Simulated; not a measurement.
# K2Zn2SbTl, r2SCAN: a self-consistent calculation at fixed positions

Program: an electronic-structure code (development build), plane waves with its own PAW datasets. The cell is a crystal's, with a point defect. It was generated, and needn't be a real material.

## Input

Lengths are in Å, energies in eV and positions fractional. Keys for the starting density, mixing and convergence are left out.

```yaml
crystal:
  lattice:
    - [4.607709, -0.128636, -0.105939]
    - [-2.415256, 3.863848, -0.004228]
    - [-0.245013, -0.15275, 10.462611]
  atoms:
    - { symbol: K, position: [0.996464, 0.993672, 0.984068] }
    - { symbol: K, position: [0.044988, 0.021917, 0.49196] }
    - { symbol: Zn, position: [0.326053, 0.66171, 0.755989] }
    - { symbol: Zn, position: [0.698695, 0.361911, 0.241629] }
    - { symbol: Sb, position: [0.320504, 0.640191, 0.251258] }
    - { symbol: Tl, position: [0.666601, 0.354423, 0.74849] }
kpoints:
  mp_grid: { grid: [5, 5, 2], shift: [0.0, 0.0, 0.0] }
magnetization:
  spin_polarized: false
scf:
  occupations: { method: fermi_dirac, width: 0.0324 }
  lower_state_search: "off"
hamiltonian:
  pseudopotentials: { kind: paw }
  xc: r2scan
basis:
  ecutwfc: 500
```

## Result

- Free energy: -27694.9769 eV per cell, -4615.8295 eV per atom (its zero depends on the PAW datasets)
- Energy extrapolated to zero smearing: -27694.9703 eV per cell
- Valence electrons: 70
- k-points at the start of the run: 26
- Spin: not polarised

Electrons near each atom are the smooth valence density's integral over a sphere (radii in Å: K 1.40, Zn 1.40, Sb 1.40, Tl 1.40). The spheres may overlap, only waves up to 11 Å⁻¹ are summed, and the values aren't ionic charges.

| Atom | Electrons |
|---|---|
| K 1 | 7.84 |
| K 2 | 7.84 |
| Zn 3 | 11.28 |
| Zn 4 | 11.28 |
| Sb 5 | 13.26 |
| Tl 6 | 11.46 |

Long-wave Fourier components of the smooth valence density, as its integral over the cell times exp(-iG·r), in electrons:

| h k l | d, Å | Re | Im |
|---|---|---|---|
| 0 0 1 | 10.450 | 0.79 | -1.55 |
| 0 0 2 | 5.225 | -29.7 | 1.82 |
| 1 -1 0 | 4.038 | -5.65 | 0.82 |
| 1 0 0 | 3.834 | -4.35 | -3.27 |
| 1 -1 -1 | 3.799 | -1.72 | -0.97 |
| 0 1 0 | 3.794 | -11.0 | 1.72 |
| 1 -1 1 | 3.735 | 0.96 | 2.23 |
| 1 0 -1 | 3.667 | -0.36 | 2.66 |
| 0 1 -1 | 3.603 | 0.13 | -1.96 |
| 1 0 1 | 3.537 | 0.49 | 1.16 |
| 0 1 1 | 3.530 | -0.95 | 3.82 |
| 0 0 3 | 3.483 | -2.18 | 2.66 |
| 1 -1 -2 | 3.235 | 27.9 | -4.28 |
| 1 0 -2 | 3.177 | 22.8 | -1.33 |

This state isn't known to be the ground state.
